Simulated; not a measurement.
# SbRh, HSE06: a self-consistent calculation at fixed positions

Program: an electronic-structure code (development build), plane waves with its own PAW datasets. The cell is a known structure type with other elements put in, then strained and with its atoms displaced. It was generated, and needn't be a real material.

## Input

Lengths are in Å, energies in eV and positions fractional. Keys for the starting density, mixing and convergence are left out.

```yaml
crystal:
  lattice:
    - [3.33686, 0.013894, -0.011895]
    - [0.013894, 3.262901, 0.038859]
    - [-0.011895, 0.038859, 3.177058]
  atoms:
    - { symbol: Sb, position: [0.062786, 0.963356, 0.980917] }
    - { symbol: Rh, position: [0.463899, 0.507389, 0.500586] }
kpoints:
  mp_grid: { grid: [4, 4, 4], shift: [0, 0, 0] }
magnetization:
  spin_polarized: false
scf:
  occupations: { method: fermi_dirac, width: 0.0244 }
hamiltonian:
  pseudopotentials: { kind: paw }
  xc: hse06
basis:
  ecutwfc: 420
```

## Result

The hybrid ran on the mesh above. Its free energy and density were then corrected to a 5×6×6 mesh, by adding the change that a PBE run showed between the two meshes.

- Free energy: -12893.9056 eV per cell, -6446.9528 eV per atom (its zero depends on the PAW datasets)
- Valence electrons: 32
- k-points at the start of the run: 36
- Spin: not polarised

Electrons near each atom are the smooth valence density's integral over a sphere (radii in Å: Sb 1.40, Rh 1.40). The spheres may overlap, only waves up to 11 Å⁻¹ are summed, and the values aren't ionic charges.

| Atom | Electrons |
|---|---|
| Sb 1 | 13.26 |
| Rh 2 | 16.49 |

Long-wave Fourier components of the smooth valence density, as its integral over the cell times exp(-iG·r), in electrons:

| h k l | d, Å | Re | Im |
|---|---|---|---|
| 1 0 0 | 3.337 | -2.53 | -6.38 |
| 0 1 0 | 3.262 | -2.33 | 2.72 |
| 0 0 1 | 3.176 | -2.11 | 1.16 |
| 1 1 0 | 2.343 | 15.1 | 0.37 |
| 1 -1 0 | 2.323 | 13.6 | -1.74 |
| 1 0 -1 | 2.309 | 14.0 | -1.46 |
| 0 1 1 | 2.304 | 14.6 | 1.91 |
| 1 0 1 | 2.292 | 14.5 | -0.01 |
| 0 1 -1 | 2.249 | 14.5 | 0.38 |
| 1 1 1 | 1.896 | -0.51 | -1.32 |
| 1 -1 -1 | 1.895 | -1.82 | -5.38 |
| 1 1 -1 | 1.875 | -0.69 | -2.61 |
| 1 -1 1 | 1.855 | -0.99 | -4.13 |
| 2 0 0 | 1.668 | 7.58 | -1.16 |

This state isn't known to be the ground state.
